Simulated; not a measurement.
# Ga2V, HSE06: a self-consistent calculation at fixed positions

Program: an electronic-structure code (development build), plane waves with its own PAW datasets. The cell is a known structure type with other elements put in, at an estimated volume. It was generated, and needn't be a real material.

## Input

Lengths are in Å, energies in eV and positions fractional. Keys for the starting density, mixing and convergence are left out.

```yaml
crystal:
  lattice:
    - [2.801425, 0.0, 0.0]
    - [0.0, 2.801425, 0.0]
    - [0.0, 0.0, 5.780042]
  atoms:
    - { symbol: Ga, position: [0.5, 0.5, 0.295], spin: 0.0 }
    - { symbol: Ga, position: [0.5, 0.5, 0.705], spin: 0.0 }
    - { symbol: V, position: [0.0, 0.0, 0.0], spin: 2.0 }
kpoints:
  mp_grid: { grid: [6, 6, 3], shift: [0, 0, 0] }
magnetization:
  spin_polarized: true
scf:
  occupations: { method: gaussian, width: 0.0109 }
hamiltonian:
  pseudopotentials: { kind: paw }
  xc: hse06
basis:
  ecutwfc: 420
```

## Result

- Free energy: -10478.2216 eV per cell, -3492.7405 eV per atom (its zero depends on the PAW datasets)
- Energy extrapolated to zero smearing: -10478.2215 eV per cell
- Valence electrons: 39
- k-points at the start of the run: 20
- Spin: collinear
- Total spin moment of the cell: about 0.6 μB

Electrons near each atom are the smooth valence density's integral over a sphere (radii in Å: Ga 1.40, V 1.40). The spheres may overlap, only waves up to 11 Å⁻¹ are summed, and the values aren't ionic charges. The spin moments are the program's own, from other spheres that don't overlap.

| Atom | Electrons | Spin moment, μB |
|---|---|---|
| Ga 1 | 12.31 | -0.01 |
| Ga 2 | 12.31 | -0.01 |
| V 3 | 12.49 | 0.54 |

Long-wave Fourier components of the smooth valence density, as its integral over the cell times exp(-iG·r), in electrons:

| h k l | d, Å | Re | Im |
|---|---|---|---|
| 0 0 1 | 5.780 | 4.86 | 0.00 |
| 0 0 2 | 2.890 | -6.91 | 0.00 |
| 0 1 0 | 2.801 | -9.64 | 0.00 |
| 1 0 0 | 2.801 | -9.62 | 0.00 |
| 0 1 1 | 2.521 | 11.8 | 0.00 |
| 0 1 -1 | 2.521 | 11.8 | 0.00 |
| 1 0 1 | 2.521 | 11.8 | 0.00 |
| 1 0 -1 | 2.521 | 11.8 | 0.00 |
| 0 1 2 | 2.011 | 17.4 | 0.00 |
| 0 1 -2 | 2.011 | 17.4 | 0.00 |
| 1 0 2 | 2.011 | 17.4 | 0.00 |
| 1 0 -2 | 2.011 | 17.4 | 0.00 |
| 1 1 0 | 1.981 | 19.3 | 0.00 |
| 1 -1 0 | 1.981 | 19.3 | 0.00 |

This state isn't known to be the ground state.
